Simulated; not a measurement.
# Ni4Yb4In8, PBE: a self-consistent calculation at fixed positions

Program: an electronic-structure code (development build), plane waves with its own PAW datasets. The cell is strained, with displaced atoms. It was generated, and needn't be a real material.

## Input

Lengths are in Å, energies in eV and positions fractional. Keys for the starting density, mixing and convergence are left out.

```yaml
crystal:
  lattice:
    - [6.396439, 5.120682, -0.001644]
    - [2.133657, -5.122571, -0.003738]
    - [0.004737, -0.003512, -7.516827]
  atoms:
    - { symbol: Ni, position: [0.39438, 0.829776, 0.752255] }
    - { symbol: Ni, position: [0.898067, 0.328706, 0.745378] }
    - { symbol: Ni, position: [0.108673, 0.674465, 0.255624] }
    - { symbol: Ni, position: [0.60901, 0.172313, 0.246067] }
    - { symbol: Yb, position: [0.027857, 0.909978, 0.745098] }
    - { symbol: Yb, position: [0.527309, 0.398924, 0.75647] }
    - { symbol: Yb, position: [0.462124, 0.595888, 0.25118] }
    - { symbol: Yb, position: [0.966679, 0.092334, 0.251062] }
    - { symbol: In, position: [0.180545, 0.475013, 0.95293] }
    - { symbol: In, position: [0.670922, 0.967846, 0.951056] }
    - { symbol: In, position: [0.317886, 0.028944, 0.446446] }
    - { symbol: In, position: [0.823113, 0.524357, 0.455291] }
    - { symbol: In, position: [0.327077, 0.023935, 0.050913] }
    - { symbol: In, position: [0.813469, 0.524106, 0.057141] }
    - { symbol: In, position: [0.175855, 0.476518, 0.552712] }
    - { symbol: In, position: [0.676764, 0.972032, 0.553359] }
kpoints:
  mp_grid: { grid: [3, 4, 3], shift: [0.5, 0.0, 0.0] }
magnetization:
  spin_polarized: false
scf:
  occupations: { method: fermi_dirac }
  lower_state_search: "off"
hamiltonian:
  pseudopotentials: { kind: paw }
  xc: pbe
basis:
  ecutwfc: 420
```

## Result

- Free energy: -123327.8626 eV per cell, -7707.9914 eV per atom (its zero depends on the PAW datasets)
- Energy extrapolated to zero smearing: -123327.5581 eV per cell
- Valence electrons: 272
- k-points at the start of the run: 19
- Spin: not polarised

Electrons near each atom are the smooth valence density's integral over a sphere (radii in Å: Ni 1.38, Yb 1.40, In 1.40). The spheres may overlap, only waves up to 11 Å⁻¹ are summed, and the values aren't ionic charges.

| Atom | Electrons |
|---|---|
| Ni 1 | 17.69 |
| Ni 2 | 17.67 |
| Ni 3 | 17.68 |
| Ni 4 | 17.69 |
| Yb 5 | 22.04 |
| Yb 6 | 22.04 |
| Yb 7 | 22.04 |
| Yb 8 | 22.03 |
| In 9 | 11.62 |
| In 10 | 11.65 |
| In 11 | 11.63 |
| In 12 | 11.64 |
| In 13 | 11.65 |
| In 14 | 11.60 |
| In 15 | 11.66 |
| In 16 | 11.62 |

Long-wave Fourier components of the smooth valence density, as its integral over the cell times exp(-iG·r), in electrons:

| h k l | d, Å | Re | Im |
|---|---|---|---|
| 1 0 0 | 7.874 | -0.75 | -1.02 |
| 0 0 1 | 7.517 | -0.53 | -0.31 |
| 1 0 1 | 5.439 | -4.94 | 0.46 |
| 1 0 -1 | 5.435 | -4.31 | 0.26 |
| 0 1 0 | 5.332 | 1.18 | -0.28 |
| 1 -1 0 | 5.122 | -26.0 | 1.55 |
| 0 1 1 | 4.352 | 1.15 | -0.27 |
| 0 1 -1 | 4.346 | -1.38 | -1.07 |
| 1 -1 -1 | 4.235 | -6.63 | -1.09 |
| 1 -1 1 | 4.231 | 7.15 | 1.34 |
| 1 1 0 | 3.938 | 37.1 | 1.06 |
| 2 0 0 | 3.937 | 37.8 | 1.97 |
| 0 0 2 | 3.758 | -76.1 | -1.06 |
| 2 -1 0 | 3.693 | 2.61 | 0.72 |

This state isn't known to be the ground state.
